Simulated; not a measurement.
# MnNbF6, r2SCAN +U: a self-consistent calculation at fixed positions

Program: an electronic-structure code (development build), plane waves with its own PAW datasets. The cell matches entry 1507759 of the Crystallography Open Database, at 1.009 times its volume per atom.

## Input

Lengths are in Å, energies in eV and positions fractional. Keys for the starting density, mixing and convergence are left out.

```yaml
crystal:
  lattice:
    - [2.70073205, 1.55927279, 4.81434452]
    - [-2.70073205, 1.55927279, 4.81434452]
    - [0.0, -3.11853555, 4.81434452]
  atoms:
    - { symbol: Mn, position: [0.5, 0.5, 0.5], spin: 4.5 }
    - { symbol: Nb, position: [0.0, 0.0, 0.0], spin: -1.0 }
    - { symbol: F, position: [0.3427, 0.1392, 0.7608] }
    - { symbol: F, position: [0.7608, 0.3427, 0.1392] }
    - { symbol: F, position: [0.1392, 0.7608, 0.3427] }
    - { symbol: F, position: [0.6573, 0.8608, 0.2392] }
    - { symbol: F, position: [0.2392, 0.6573, 0.8608] }
    - { symbol: F, position: [0.8608, 0.2392, 0.6573] }
kpoints:
  mp_grid: { grid: [4, 4, 4], shift: [0.0, 0.0, 0.0] }
magnetization:
  spin_polarized: true
scf:
  occupations: { method: cold, width: 0.0223 }
hamiltonian:
  pseudopotentials: { kind: paw }
  xc: r2scan
  hubbard:
    projectors: all-electron-ortho-atomic
    sites: [{ species: Mn, l: d, u: 7.71, j: 0.74 }]
basis:
  ecutwfc: 500
```

## Result

- Free energy: -13333.0381 eV per cell, -1666.6298 eV per atom (its zero depends on the PAW datasets)
- Energy extrapolated to zero smearing: -13333.0381 eV per cell
- Valence electrons: 70
- k-points at the start of the run: 36 (the crystal's symmetry wasn't imposed)
- Spin: collinear
- Total spin moment of the cell: about 4.0 μB

Electrons near each atom are the smooth valence density's integral over a sphere (radii in Å: Mn 1.40, Nb 1.40, F 0.96). The spheres may overlap, only waves up to 11 Å⁻¹ are summed, and the values aren't ionic charges. The spin moments are the program's own, from other spheres that don't overlap.

| Atom | Electrons | Spin moment, μB |
|---|---|---|
| Mn 1 | 13.98 | 4.32 |
| Nb 2 | 11.79 | -0.48 |
| F 3 | 6.78 | 0.00 |
| F 4 | 6.78 | 0.00 |
| F 5 | 6.78 | -0.02 |
| F 6 | 6.78 | 0.00 |
| F 7 | 6.78 | 0.00 |
| F 8 | 6.78 | -0.02 |

Eigenvalues of the Hubbard occupation matrices (spin up; spin down):

- Mn 1 3d: 0.99 0.99 1.00 1.00 1.00; 0.01 0.01 0.01 0.05 0.05

Long-wave Fourier components of the smooth valence density, as the integral over the cell of the density times exp(-iG·r), in electrons:

| h k l | d, Å | Re | Im |
|---|---|---|---|
| 1 1 1 | 4.814 | -1.24 | 0.00 |
| 0 0 1 | 4.450 | -1.16 | 0.00 |
| 0 1 0 | 4.450 | -1.10 | 0.00 |
| 1 0 0 | 4.450 | -1.14 | 0.00 |
| 1 1 0 | 3.926 | 27.4 | 0.00 |
| 0 1 1 | 3.926 | 27.3 | 0.00 |
| 1 0 1 | 3.926 | 27.3 | 0.00 |
| 1 2 1 | 2.858 | 10.0 | 0.00 |
| 2 1 1 | 2.858 | 9.86 | 0.00 |
| 1 1 2 | 2.858 | 9.83 | 0.00 |
| 0 1 -1 | 2.701 | 2.07 | 0.00 |
| 1 0 -1 | 2.701 | 2.00 | 0.00 |
| 1 -1 0 | 2.701 | 2.07 | 0.00 |
| 2 2 1 | 2.458 | -4.70 | 0.00 |

This state isn't known to be the ground state.
